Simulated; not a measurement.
# Fe2V2O8, a composed functional +U: a self-consistent calculation at fixed positions

Program: an electronic-structure code (development build), plane waves with its own PAW datasets. The cell is a known structure type with other elements put in, then strained and with its atoms displaced. It was generated, and needn't be a real material.

## Input

Lengths are in Å, energies in eV and positions fractional. Keys for the starting density, mixing and convergence are left out.

```yaml
crystal:
  lattice:
    - [0.004472, 3.699385, 0.002059]
    - [6.031729, -1.842395, -0.005436]
    - [1.952011, -0.001063, -6.14548]
  atoms:
    - { symbol: Fe, position: [0.193944, 0.396395, 0.203398] }
    - { symbol: Fe, position: [0.818931, 0.607748, 0.80506] }
    - { symbol: V, position: [0.114475, 0.210398, 0.765606] }
    - { symbol: V, position: [0.894804, 0.800687, 0.219529] }
    - { symbol: O, position: [0.268502, 0.525507, 0.856322] }
    - { symbol: O, position: [0.748829, 0.470274, 0.142956] }
    - { symbol: O, position: [0.356268, 0.713012, 0.201086] }
    - { symbol: O, position: [0.638299, 0.277451, 0.804942] }
    - { symbol: O, position: [0.053273, 0.112991, 0.133824] }
    - { symbol: O, position: [0.941383, 0.890055, 0.86403] }
    - { symbol: O, position: [0.160212, 0.275025, 0.490526] }
    - { symbol: O, position: [0.867059, 0.729232, 0.50412] }
kpoints:
  mp_grid: { grid: [5, 3, 3], shift: [0.0, 0.5, 0.0] }
magnetization:
  spin_polarized: false
scf:
  occupations: { method: fermi_dirac }
  lower_state_search: "off"
hamiltonian:
  pseudopotentials: { kind: paw }
  xc: { exchange: rpw86, correlation: vwn5 }
  hubbard:
    projectors: all-electron-ortho-atomic
    sites:
      - { species: Fe, l: d, u_eff: 3.61 }
      - { species: V, l: d, u_eff: 5.63 }
basis:
  ecutwfc: 420
```

## Result

- Free energy: -19619.7136 eV per cell, -1634.9761 eV per atom (its zero depends on the PAW datasets)
- Energy extrapolated to zero smearing: -19619.5928 eV per cell
- Valence electrons: 106
- k-points at the start of the run: 23
- Spin: not polarised

Electrons near each atom are the smooth valence density's integral over a sphere (radii in Å: Fe 1.40, V 1.40, O 0.95). The spheres may overlap, only waves up to 11 Å⁻¹ are summed, and the values aren't ionic charges.

| Atom | Electrons |
|---|---|
| Fe 1 | 16.92 |
| Fe 2 | 16.67 |
| V 3 | 13.39 |
| V 4 | 13.30 |
| O 5 | 5.73 |
| O 6 | 5.74 |
| O 7 | 5.77 |
| O 8 | 5.75 |
| O 9 | 5.74 |
| O 10 | 5.75 |
| O 11 | 5.77 |
| O 12 | 5.70 |

Eigenvalues of the Hubbard occupation matrices (for one spin):

- Fe 1 3d: 0.26 0.29 0.74 0.92 0.95
- Fe 2 3d: 0.27 0.30 0.66 0.96 0.97
- V 3 3d: 0.22 0.30 0.31 0.35 0.35
- V 4 3d: 0.25 0.29 0.30 0.34 0.35

Long-wave Fourier components of the smooth valence density, as the integral over the cell of the density times exp(-iG·r), in electrons:

| h k l | d, Å | Re | Im |
|---|---|---|---|
| 0 0 1 | 6.144 | 19.1 | -0.29 |
| 0 1 0 | 5.750 | -22.5 | -0.19 |
| 0 1 1 | 5.028 | 0.51 | 1.12 |
| 0 1 -1 | 3.678 | -11.1 | 0.68 |
| 1 0 0 | 3.524 | 31.3 | -1.19 |
| 1 -1 0 | 3.519 | 30.0 | -0.21 |
| 1 0 1 | 3.186 | -9.51 | 1.53 |
| 1 -1 -1 | 3.185 | -13.5 | -0.30 |
| 0 1 2 | 3.133 | 6.31 | -0.45 |
| 0 0 2 | 3.072 | -35.3 | 0.06 |
| 0 2 1 | 2.973 | 33.5 | -1.39 |
| 1 0 -1 | 2.943 | 14.2 | 1.52 |
| 1 -1 1 | 2.937 | 14.4 | -0.65 |
| 0 2 0 | 2.875 | -14.6 | 0.72 |

This state isn't known to be the ground state. Spin polarisation was switched off, and a magnetic state may lie much lower.
